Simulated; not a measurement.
# MnO2Ni, PBEsol: a self-consistent calculation at fixed positions

Program: an electronic-structure code (development build), plane waves with its own PAW datasets. The cell is a known structure type with other elements put in, at an estimated volume. It was generated, and needn't be a real material.

## Input

Lengths are in Å, energies in eV and positions fractional. Keys for the starting density, mixing and convergence are left out.

```yaml
crystal:
  lattice:
    - [0.0, -1.44209839, 2.39762929]
    - [0.67924245, -1.27210604, -2.39762929]
    - [5.08324631, 1.27210604, 2.39762929]
  atoms:
    - { symbol: Mn, position: [0.5, 0.5, 0.5], spin: 4.5, spin_axis: [1.0, 0.0, 0.0] }
    - { symbol: O, position: [0.88, 0.12, 0.36] }
    - { symbol: O, position: [0.12, 0.88, 0.64] }
    - { symbol: Ni, position: [0.0, 0.0, 0.0], spin: 2, spin_axis: [1.0, 0.0, 0.0] }
kpoints:
  mp_grid: { grid: [7, 7, 3], shift: [0.0, 0.0, 0.5] }
magnetization:
  noncollinear: true
  spin_orbit: false
  spin_spiral: { q: [0.142857, 0.0, 0.0] }
scf:
  occupations: { method: fermi_dirac }
hamiltonian:
  pseudopotentials: { kind: paw }
  xc: pbesol
basis:
  ecutwfc: 420
```

## Result

- Free energy: -10793.6458 eV per cell, -2698.4115 eV per atom (its zero depends on the PAW datasets)
- Energy extrapolated to zero smearing: -10793.5976 eV per cell
- Valence electrons: 45
- k-points at the start of the run: 74
- Spin: spinor wavefunctions

Electrons near each atom are the smooth valence density's integral over a sphere (radii in Å: Mn 1.40, O 0.95, Ni 1.38). The spheres may overlap, only waves up to 11 Å⁻¹ are summed, and the values aren't ionic charges. The spin moments are the program's own, under a smooth weight round each atom that overlaps its neighbours', so an atom can show some of a neighbour's spin and they needn't add up to the total. Each is in the spiral's frame at its atom.

| Atom | Electrons | Spin moment (x, y, z), μB |
|---|---|---|
| Mn 1 | 17.57 | 2.00, 0.00, 0.00 |
| O 2 | 5.93 | 0.48, -0.03, 0.00 |
| O 3 | 5.93 | 0.48, 0.03, 0.00 |
| Ni 4 | 17.50 | -0.41, 0.00, 0.00 |

Long-wave Fourier components of the smooth valence density, as its integral over the cell times exp(-iG·r), in electrons:

| h k l | d, Å | Re | Im |
|---|---|---|---|
| 0 0 1 | 5.531 | -3.72 | 0.00 |
| 0 0 2 | 2.766 | 21.4 | 0.00 |
| 0 1 0 | 2.398 | 8.50 | 0.00 |
| 1 0 0 | 2.398 | 8.49 | 0.00 |
| 1 -1 1 | 2.398 | 8.50 | 0.00 |
| 1 0 1 | 2.326 | 20.8 | 0.00 |
| 0 1 -1 | 2.326 | 20.8 | 0.00 |
| 1 -1 0 | 2.326 | 20.8 | 0.00 |
| 1 0 -1 | 2.092 | 12.3 | 0.00 |
| 0 1 1 | 2.092 | 12.3 | 0.00 |
| 1 -1 2 | 2.092 | 12.3 | 0.00 |
| 0 1 -2 | 1.957 | -1.75 | 0.00 |
| 1 0 2 | 1.957 | -1.76 | 0.00 |
| 1 -1 -1 | 1.957 | -1.75 | 0.00 |

This state isn't known to be the ground state.
